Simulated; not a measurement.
# Tl4, r2SCAN: a self-consistent calculation at fixed positions

Program: an electronic-structure code (development build), plane waves with its own PAW datasets. The cell is a known structure type with other elements put in, then strained and with its atoms displaced. It was generated, and needn't be a real material.

## Input

Lengths are in Å, energies in eV and positions fractional. Keys for the starting density, mixing and convergence are left out.

```yaml
crystal:
  lattice:
    - [2.646429, 4.524663, -0.018086]
    - [2.605722, -4.50063, -0.015206]
    - [0.0333, 0.001701, -5.310008]
  atoms:
    - { symbol: Tl, position: [0.194189, 0.856387, 0.927901] }
    - { symbol: Tl, position: [0.316877, 0.643976, 0.384317] }
    - { symbol: Tl, position: [0.789566, 0.101065, 0.099281] }
    - { symbol: Tl, position: [0.63448, 0.327929, 0.566426] }
kpoints:
  mp_grid: { grid: [4, 4, 4], shift: [0.5, 0.5, 0.5] }
magnetization:
  spin_polarized: false
scf:
  occupations: { method: fermi_dirac }
  lower_state_search: "off"
hamiltonian:
  pseudopotentials: { kind: paw }
  xc: r2scan
basis:
  ecutwfc: 500
```

## Result

- Free energy: -45833.2312 eV per cell, -11458.3078 eV per atom (its zero depends on the PAW datasets)
- Energy extrapolated to zero smearing: -45833.2062 eV per cell
- Valence electrons: 52
- k-points at the start of the run: 32
- Spin: not polarised

Electrons near each atom are the smooth valence density's integral over a sphere (radii in Å: Tl 1.40). The spheres may overlap, only waves up to 11 Å⁻¹ are summed, and the values aren't ionic charges.

| Atom | Electrons |
|---|---|
| Tl 1 | 11.34 |
| Tl 2 | 11.36 |
| Tl 3 | 11.35 |
| Tl 4 | 11.29 |

Long-wave Fourier components of the smooth valence density, as its integral over the cell times exp(-iG·r), in electrons:

| h k l | d, Å | Re | Im |
|---|---|---|---|
| 0 0 1 | 5.310 | 0.51 | -4.18 |
| 1 0 0 | 4.557 | -4.61 | -1.30 |
| 0 1 0 | 4.521 | 3.21 | 0.91 |
| 1 -1 0 | 4.513 | -16.4 | 0.23 |
| 1 0 1 | 3.477 | 11.8 | -0.39 |
| 0 1 1 | 3.461 | 18.2 | 3.69 |
| 1 -1 1 | 3.439 | 14.0 | 2.71 |
| 1 0 -1 | 3.439 | 10.7 | -0.53 |
| 1 -1 -1 | 3.438 | -15.7 | 0.15 |
| 0 1 -1 | 3.425 | 15.0 | 3.32 |
| 0 0 2 | 2.655 | 10.3 | 0.52 |
| 1 1 0 | 2.626 | 21.6 | 4.70 |
| 2 -1 0 | 2.621 | -0.20 | 2.87 |
| 1 -2 0 | 2.600 | 0.72 | 2.09 |

This state isn't known to be the ground state.
